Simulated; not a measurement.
# Pb4O4H4I4, r2SCAN: a self-consistent calculation at fixed positions

Program: an electronic-structure code (development build), plane waves with its own PAW datasets. The cell matches entry 9017629 of the Crystallography Open Database, at 1.045 times its volume per atom.

## Input

Lengths are in Å, energies in eV and positions fractional. Keys for the starting density, mixing and convergence are left out.

```yaml
crystal:
  lattice:
    - [7.939476, 0.0, 0.0]
    - [0.0, 4.272628, 0.0]
    - [0.0, 0.0, 10.626421]
  atoms:
    - { symbol: Pb, position: [0.8194, 0.25, 0.58142] }
    - { symbol: Pb, position: [0.6806, 0.75, 0.08142] }
    - { symbol: Pb, position: [0.3194, 0.25, 0.91858] }
    - { symbol: Pb, position: [0.1806, 0.75, 0.41858] }
    - { symbol: O, position: [0.881, 0.75, 0.473] }
    - { symbol: O, position: [0.619, 0.25, 0.973] }
    - { symbol: O, position: [0.381, 0.75, 0.027] }
    - { symbol: O, position: [0.119, 0.25, 0.527] }
    - { symbol: H, position: [0.76, 0.75, 0.41] }
    - { symbol: H, position: [0.74, 0.25, 0.91] }
    - { symbol: H, position: [0.26, 0.75, 0.09] }
    - { symbol: H, position: [0.24, 0.25, 0.59] }
    - { symbol: I, position: [0.5471, 0.25, 0.3206] }
    - { symbol: I, position: [0.9529, 0.75, 0.8206] }
    - { symbol: I, position: [0.0471, 0.25, 0.1794] }
    - { symbol: I, position: [0.4529, 0.75, 0.6794] }
kpoints:
  mp_grid: { grid: [3, 4, 2], shift: [0.5, 0.0, 0.0] }
magnetization:
  spin_polarized: false
scf:
  occupations: { method: fermi_dirac }
  lower_state_search: "off"
hamiltonian:
  pseudopotentials: { kind: paw }
  xc: r2scan
basis:
  ecutwfc: 500
```

## Result

- Free energy: -80137.2258 eV per cell, -5008.5766 eV per atom (its zero depends on the PAW datasets)
- Energy extrapolated to zero smearing: -80137.2258 eV per cell
- Valence electrons: 152
- k-points at the start of the run: 12
- Spin: not polarised

Electrons near each atom are the smooth valence density's integral over a sphere (radii in Å: Pb 1.40, O 0.95, H 0.66, I 1.40). The spheres may overlap, only waves up to 11 Å⁻¹ are summed, and the values aren't ionic charges.

| Atom | Electrons |
|---|---|
| Pb 1 | 11.77 |
| Pb 2 | 11.77 |
| Pb 3 | 11.77 |
| Pb 4 | 11.77 |
| O 5 | 5.66 |
| O 6 | 5.66 |
| O 7 | 5.66 |
| O 8 | 5.66 |
| H 9 | 0.66 |
| H 10 | 0.66 |
| H 11 | 0.66 |
| H 12 | 0.66 |
| I 13 | 15.09 |
| I 14 | 15.09 |
| I 15 | 15.09 |
| I 16 | 15.09 |

Long-wave Fourier components of the smooth valence density, as its integral over the cell times exp(-iG·r), in electrons:

| h k l | d, Å | Re | Im |
|---|---|---|---|
| 1 0 1 | 6.360 | -9.31 | 0.00 |
| 1 0 -1 | 6.360 | -9.31 | 0.00 |
| 0 0 2 | 5.313 | 9.16 | 0.00 |
| 1 0 2 | 4.416 | 11.9 | 0.00 |
| 1 0 -2 | 4.416 | -11.9 | 0.00 |
| 2 0 0 | 3.970 | 16.0 | 0.00 |
| 0 1 1 | 3.964 | -21.6 | 0.00 |
| 0 1 -1 | 3.964 | 21.6 | 0.00 |
| 2 0 1 | 3.719 | -33.8 | 0.00 |
| 2 0 -1 | 3.719 | 33.8 | 0.00 |
| 1 1 1 | 3.547 | -17.8 | 0.00 |
| 1 1 -1 | 3.547 | -17.8 | 0.00 |
| 1 -1 1 | 3.547 | 17.8 | 0.00 |
| 1 -1 -1 | 3.547 | 17.8 | 0.00 |

This state isn't known to be the ground state.
